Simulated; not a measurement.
# Ni2As2Tm, a composed functional: a self-consistent calculation at fixed positions

Program: an electronic-structure code (development build), plane waves with its own PAW datasets. The cell is a known structure type with other elements put in, then strained and with its atoms displaced. It was generated, and needn't be a real material.

## Input

Lengths are in Å, energies in eV and positions fractional. Keys for the starting density, mixing and convergence are left out.

```yaml
crystal:
  lattice:
    - [-0.013514, 4.102805, 0.014458]
    - [4.061942, -0.013514, -0.031507]
    - [2.062515, 2.02707, -4.878313]
  atoms:
    - { symbol: Ni, position: [0.825448, 0.269652, 0.525279] }
    - { symbol: Ni, position: [0.197483, 0.715156, 0.544402] }
    - { symbol: As, position: [0.404621, 0.448712, 0.242958] }
    - { symbol: As, position: [0.652962, 0.633867, 0.750285] }
    - { symbol: Tm, position: [0.980244, 0.042444, 0.986814] }
kpoints:
  mp_grid: { grid: [5, 5, 4], shift: [0.5, 0.5, 0.0] }
magnetization:
  spin_polarized: false
scf:
  occupations: { method: cold, width: 0.0426 }
  lower_state_search: standard
hamiltonian:
  pseudopotentials: { kind: paw }
  xc: { exchange: r2scan, correlation: pbesol }
basis:
  ecutwfc: 500
```

## Result

- Free energy: -34375.8362 eV per cell, -6875.1672 eV per atom (its zero depends on the PAW datasets)
- Energy extrapolated to zero smearing: -34375.8370 eV per cell
- Valence electrons: 89
- k-points at the start of the run: 51
- Spin: not polarised

Electrons near each atom are the smooth valence density's integral over a sphere (radii in Å: Ni 1.38, As 1.40, Tm 1.40). The spheres may overlap, only waves up to 11 Å⁻¹ are summed, and the values aren't ionic charges.

| Atom | Electrons |
|---|---|
| Ni 1 | 18.03 |
| Ni 2 | 18.16 |
| As 3 | 14.47 |
| As 4 | 14.77 |
| Tm 5 | 20.89 |

Long-wave Fourier components of the smooth valence density, as its integral over the cell times exp(-iG·r), in electrons:

| h k l | d, Å | Re | Im |
|---|---|---|---|
| 0 0 1 | 4.869 | -11.4 | 8.61 |
| 1 0 0 | 3.790 | 13.3 | 4.30 |
| 1 0 1 | 3.771 | -8.65 | 9.24 |
| 0 1 1 | 3.769 | 8.03 | -0.71 |
| 0 1 0 | 3.728 | -6.56 | -0.02 |
| 1 -1 0 | 2.896 | 7.49 | 10.6 |
| 1 1 1 | 2.877 | 10.3 | -3.13 |
| 0 1 2 | 2.555 | 27.2 | -4.05 |
| 1 0 -1 | 2.554 | 15.2 | -3.58 |
| 1 0 2 | 2.537 | 31.6 | -1.02 |
| 0 1 -1 | 2.517 | 27.8 | -5.90 |
| 1 -1 -1 | 2.507 | 34.0 | 6.48 |
| 1 1 2 | 2.484 | 31.1 | -8.43 |
| 1 -1 1 | 2.471 | 39.0 | -1.34 |

This state isn't known to be the ground state.
